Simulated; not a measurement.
# Dy4Te4Pt4, LDA: a self-consistent calculation at fixed positions

Program: an electronic-structure code (development build), plane waves with its own PAW datasets. The cell is a known structure type with other elements put in, at an estimated volume. It was generated, and needn't be a real material.

## Input

Lengths are in Å, energies in eV and positions fractional. Keys for the starting density, mixing and convergence are left out.

```yaml
crystal:
  lattice:
    - [7.65091, 0.0, 0.0]
    - [0.0, 4.765692, 0.0]
    - [0.0, 0.0, 8.262064]
  atoms:
    - { symbol: Dy, position: [0.005, 0.25, 0.703] }
    - { symbol: Dy, position: [0.495, 0.75, 0.203] }
    - { symbol: Dy, position: [0.505, 0.25, 0.797] }
    - { symbol: Dy, position: [0.995, 0.75, 0.297] }
    - { symbol: Te, position: [0.327, 0.25, 0.422] }
    - { symbol: Te, position: [0.173, 0.75, 0.922] }
    - { symbol: Te, position: [0.827, 0.25, 0.078] }
    - { symbol: Te, position: [0.673, 0.75, 0.578] }
    - { symbol: Pt, position: [0.182, 0.25, 0.084] }
    - { symbol: Pt, position: [0.318, 0.75, 0.584] }
    - { symbol: Pt, position: [0.682, 0.25, 0.416] }
    - { symbol: Pt, position: [0.818, 0.75, 0.916] }
kpoints:
  mp_grid: { grid: [3, 4, 2], shift: [0.5, 0.5, 0.5] }
magnetization:
  spin_polarized: false
scf:
  occupations: { method: fermi_dirac, width: 0.0277 }
  lower_state_search: "off"
hamiltonian:
  pseudopotentials: { kind: paw }
  xc: lda
basis:
  ecutwfc: 420
```

## Result

- Free energy: -117846.2119 eV per cell, -9820.5177 eV per atom (its zero depends on the PAW datasets)
- Energy extrapolated to zero smearing: -117845.8711 eV per cell
- Valence electrons: 216
- k-points at the start of the run: 4
- Spin: not polarised

Electrons near each atom are the smooth valence density's integral over a sphere (radii in Å: Dy 1.40, Te 1.40, Pt 1.40). The spheres may overlap, only waves up to 11 Å⁻¹ are summed, and the values aren't ionic charges.

| Atom | Electrons |
|---|---|
| Dy 1 | 17.84 |
| Dy 2 | 17.84 |
| Dy 3 | 17.84 |
| Dy 4 | 17.84 |
| Te 5 | 14.18 |
| Te 6 | 14.18 |
| Te 7 | 14.18 |
| Te 8 | 14.18 |
| Pt 9 | 16.97 |
| Pt 10 | 16.97 |
| Pt 11 | 16.97 |
| Pt 12 | 16.97 |

Long-wave Fourier components of the smooth valence density, as its integral over the cell times exp(-iG·r), in electrons:

| h k l | d, Å | Re | Im |
|---|---|---|---|
| 1 0 1 | 5.614 | 24.4 | 0.00 |
| 1 0 -1 | 5.614 | 24.4 | 0.00 |
| 0 0 2 | 4.131 | 2.43 | 0.00 |
| 0 1 1 | 4.128 | 8.51 | 0.00 |
| 0 1 -1 | 4.128 | -8.51 | 0.00 |
| 2 0 0 | 3.825 | -1.32 | 0.00 |
| 1 0 2 | 3.635 | -9.33 | 0.00 |
| 1 0 -2 | 3.635 | 9.33 | 0.00 |
| 1 1 1 | 3.633 | -5.54 | 0.00 |
| 1 1 -1 | 3.633 | -5.54 | 0.00 |
| 1 -1 1 | 3.633 | 5.54 | 0.00 |
| 1 -1 -1 | 3.633 | 5.54 | 0.00 |
| 2 0 1 | 3.471 | 1.00 | 0.00 |
| 2 0 -1 | 3.471 | -1.00 | 0.00 |

This state isn't known to be the ground state.
